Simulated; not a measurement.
# Sn2Cl6, r2SCAN: a self-consistent calculation at fixed positions

Program: an electronic-structure code (development build), plane waves with its own PAW datasets. The cell is a known structure type with other elements put in, then strained and with its atoms displaced. It was generated, and needn't be a real material.

## Input

Lengths are in Å, energies in eV and positions fractional. Keys for the starting density, mixing and convergence are left out.

```yaml
crystal:
  lattice:
    - [3.244288, 5.610396, 0.001527]
    - [3.249271, -5.613278, -0.018755]
    - [2.14305, -0.011791, -5.986619]
  atoms:
    - { symbol: Sn, position: [0.178535, 0.850358, 0.494815] }
    - { symbol: Sn, position: [0.837989, 0.153885, 0.514259] }
    - { symbol: Cl, position: [0.593125, 0.949483, 0.253473] }
    - { symbol: Cl, position: [0.075358, 0.432387, 0.740117] }
    - { symbol: Cl, position: [0.437339, 0.075125, 0.727546] }
    - { symbol: Cl, position: [0.933552, 0.575712, 0.245452] }
    - { symbol: Cl, position: [0.785431, 0.78544, 0.739961] }
    - { symbol: Cl, position: [0.224732, 0.207162, 0.27152] }
kpoints:
  mp_grid: { grid: [4, 4, 3], shift: [0.0, 0.5, 0.0] }
magnetization:
  spin_polarized: false
scf:
  occupations: { method: fermi_dirac, width: 0.0356 }
  lower_state_search: "off"
hamiltonian:
  pseudopotentials: { kind: paw }
  xc: r2scan
basis:
  ecutwfc: 500
```

## Result

- Free energy: -18585.3888 eV per cell, -2323.1736 eV per atom (its zero depends on the PAW datasets)
- Energy extrapolated to zero smearing: -18585.3649 eV per cell
- Valence electrons: 70
- k-points at the start of the run: 24
- Spin: not polarised

Electrons near each atom are the smooth valence density's integral over a sphere (radii in Å: Sn 1.40, Cl 1.28). The spheres may overlap, only waves up to 11 Å⁻¹ are summed, and the values aren't ionic charges.

| Atom | Electrons |
|---|---|
| Sn 1 | 12.23 |
| Sn 2 | 12.22 |
| Cl 3 | 6.23 |
| Cl 4 | 6.23 |
| Cl 5 | 6.27 |
| Cl 6 | 6.19 |
| Cl 7 | 6.28 |
| Cl 8 | 6.30 |

Long-wave Fourier components of the smooth valence density, as its integral over the cell times exp(-iG·r), in electrons:

| h k l | d, Å | Re | Im |
|---|---|---|---|
| 0 0 1 | 5.981 | -25.6 | 0.56 |
| 1 -1 0 | 5.612 | -13.0 | -0.10 |
| 1 0 0 | 5.366 | 13.2 | 0.07 |
| 0 1 0 | 5.364 | 15.9 | -0.62 |
| 0 1 1 | 4.766 | -13.6 | 0.65 |
| 1 0 1 | 4.756 | -11.6 | 1.49 |
| 1 -1 -1 | 4.100 | 10.1 | 0.06 |
| 1 -1 1 | 4.085 | 6.50 | -0.34 |
| 1 0 -1 | 3.510 | -6.74 | 1.00 |
| 0 1 -1 | 3.505 | -10.8 | 1.08 |
| 1 1 1 | 3.194 | -17.8 | 1.54 |
| 2 -1 0 | 3.191 | -16.0 | 1.32 |
| 1 -2 0 | 3.190 | -14.9 | 0.15 |
| 1 1 0 | 3.054 | -4.33 | 0.60 |

This state isn't known to be the ground state.
